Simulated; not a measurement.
# Bi2O4IGd, LDA +U: a self-consistent calculation at fixed positions

Program: an electronic-structure code (development build), plane waves with its own PAW datasets. The cell is a known structure type with other elements put in, at an estimated volume. It was generated, and needn't be a real material.

## Input

Lengths are in Å, energies in eV and positions fractional. Keys for the starting density, mixing and convergence are left out.

```yaml
crystal:
  lattice:
    - [3.896115, 0.0, 0.0]
    - [0.0, 3.896115, 0.0]
    - [0.0, 0.0, 9.493213]
  atoms:
    - { symbol: Bi, position: [0.5, 0.5, 0.7386] }
    - { symbol: Bi, position: [0.5, 0.5, 0.2614] }
    - { symbol: O, position: [0.5, 0.0, 0.855] }
    - { symbol: O, position: [0.0, 0.5, 0.855] }
    - { symbol: O, position: [0.5, 0.0, 0.145] }
    - { symbol: O, position: [0.0, 0.5, 0.145] }
    - { symbol: I, position: [0.0, 0.0, 0.5] }
    - { symbol: Gd, position: [0.0, 0.0, 0.0] }
kpoints:
  mp_grid: { grid: [5, 5, 2], shift: [0.5, 0.5, 0.5] }
magnetization:
  spin_polarized: true
scf:
  occupations: { method: cold, width: 0.2294 }
hamiltonian:
  pseudopotentials: { kind: paw }
  xc: lda
  hubbard:
    projectors: all-electron-ortho-atomic
    sites: [{ species: Gd, l: f, u_eff: 3.22 }]
    double_counting: amf
basis:
  ecutwfc: 420
```

## Result

- Free energy: -42881.0953 eV per cell, -5360.1369 eV per atom (its zero depends on the PAW datasets)
- Energy extrapolated to zero smearing: -42881.0953 eV per cell
- Valence electrons: 89
- k-points at the start of the run: 25 (the crystal's symmetry wasn't imposed)
- Spin: collinear
- Total spin moment of the cell: about 7.0 μB

Electrons near each atom are the smooth valence density's integral over a sphere (radii in Å: Bi 1.40, O 0.95, I 1.40, Gd 1.40). The spheres may overlap, only waves up to 11 Å⁻¹ are summed, and the values aren't ionic charges. The spin moments are the program's own, from other spheres that don't overlap.

| Atom | Electrons | Spin moment, μB |
|---|---|---|
| Bi 1 | 12.76 | 0.00 |
| Bi 2 | 12.76 | 0.00 |
| O 3 | 5.67 | 0.01 |
| O 4 | 5.67 | 0.01 |
| O 5 | 5.67 | 0.01 |
| O 6 | 5.67 | 0.01 |
| I 7 | 15.12 | 0.00 |
| Gd 8 | 15.82 | 6.81 |

Eigenvalues of the Hubbard occupation matrices (spin up; spin down):

- Gd 8 4f: 1.00 1.00 1.00 1.00 1.00 1.00 1.00; 0.01 0.01 0.01 0.02 0.02 0.02 0.05

Long-wave Fourier components of the smooth valence density, as its integral over the cell times exp(-iG·r), in electrons:

| h k l | d, Å | Re | Im |
|---|---|---|---|
| 0 0 1 | 9.493 | 13.2 | 0.00 |
| 0 0 2 | 4.747 | 0.13 | 0.00 |
| 0 1 0 | 3.896 | 5.30 | 0.00 |
| 1 0 0 | 3.896 | 5.30 | 0.00 |
| 0 1 1 | 3.604 | 1.80 | 0.00 |
| 0 1 -1 | 3.604 | 1.80 | 0.00 |
| 1 0 1 | 3.604 | 1.80 | 0.00 |
| 1 0 -1 | 3.604 | 1.80 | 0.00 |
| 0 0 3 | 3.164 | -13.2 | 0.00 |
| 0 1 2 | 3.011 | 36.2 | 0.00 |
| 0 1 -2 | 3.011 | 36.2 | 0.00 |
| 1 0 2 | 3.011 | 36.2 | 0.00 |
| 1 0 -2 | 3.011 | 36.2 | 0.00 |
| 1 1 0 | 2.755 | 16.3 | 0.00 |

This state isn't known to be the ground state.
